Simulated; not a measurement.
# Tl2Au6Rb4, PBE: a self-consistent calculation at fixed positions

Program: an electronic-structure code (development build), plane waves with its own PAW datasets. The cell matches entry 4302645 of the Crystallography Open Database, at 1.022 times its volume per atom.

## Input

Lengths are in Å, energies in eV and positions fractional. Keys for the starting density, mixing and convergence are left out.

```yaml
crystal:
  lattice:
    - [5.700673, 0.0, 0.0]
    - [0.0, 6.790324, 0.0]
    - [0.0, 0.0, 9.110138]
  atoms:
    - { symbol: Tl, position: [0.25, 0.5, 0.57444] }
    - { symbol: Tl, position: [0.75, 0.5, 0.42556] }
    - { symbol: Au, position: [0.25, 0.20949, 0.78478] }
    - { symbol: Au, position: [0.25, 0.79051, 0.78478] }
    - { symbol: Au, position: [0.75, 0.79051, 0.21522] }
    - { symbol: Au, position: [0.75, 0.20949, 0.21522] }
    - { symbol: Au, position: [0.0, 0.0, 0.0] }
    - { symbol: Au, position: [0.5, 0.0, 0.0] }
    - { symbol: Rb, position: [0.25, 0.0, 0.3741] }
    - { symbol: Rb, position: [0.75, 0.0, 0.6259] }
    - { symbol: Rb, position: [0.25, 0.5, 0.1328] }
    - { symbol: Rb, position: [0.75, 0.5, 0.8672] }
kpoints:
  mp_grid: { grid: [3, 3, 2], shift: [0.0, 0.0, 0.5] }
magnetization:
  spin_polarized: false
scf:
  occupations: { method: fermi_dirac }
  lower_state_search: "off"
hamiltonian:
  pseudopotentials: { kind: paw }
  xc: pbe
basis:
  ecutwfc: 420
```

## Result

- Free energy: -114856.9132 eV per cell, -9571.4094 eV per atom (its zero depends on the PAW datasets)
- Energy extrapolated to zero smearing: -114856.8751 eV per cell
- Valence electrons: 176
- k-points at the start of the run: 4
- Spin: not polarised

Electrons near each atom are the smooth valence density's integral over a sphere (radii in Å: Tl 1.40, Au 1.40, Rb 1.40). The spheres may overlap, only waves up to 11 Å⁻¹ are summed, and the values aren't ionic charges.

| Atom | Electrons |
|---|---|
| Tl 1 | 11.35 |
| Tl 2 | 11.35 |
| Au 3 | 17.85 |
| Au 4 | 17.85 |
| Au 5 | 17.85 |
| Au 6 | 17.85 |
| Au 7 | 17.81 |
| Au 8 | 17.81 |
| Rb 9 | 7.47 |
| Rb 10 | 7.47 |
| Rb 11 | 7.46 |
| Rb 12 | 7.46 |

Long-wave Fourier components of the smooth valence density, as its integral over the cell times exp(-iG·r), in electrons:

| h k l | d, Å | Re | Im |
|---|---|---|---|
| 0 0 1 | 9.110 | 29.5 | 0.00 |
| 0 1 0 | 6.790 | 29.0 | 0.00 |
| 0 1 1 | 5.444 | 36.3 | 0.00 |
| 0 1 -1 | 5.444 | 36.3 | 0.00 |
| 1 0 1 | 4.832 | 51.8 | 0.00 |
| 1 0 -1 | 4.832 | -51.8 | 0.00 |
| 0 0 2 | 4.555 | -14.8 | 0.00 |
| 1 1 1 | 3.937 | 6.31 | 0.00 |
| 1 1 -1 | 3.937 | -6.31 | 0.00 |
| 1 -1 1 | 3.937 | 6.31 | 0.00 |
| 1 -1 -1 | 3.937 | -6.31 | 0.00 |
| 0 1 2 | 3.783 | 5.82 | 0.00 |
| 0 1 -2 | 3.783 | 5.82 | 0.00 |
| 1 0 2 | 3.559 | 9.46 | 0.00 |

This state isn't known to be the ground state.
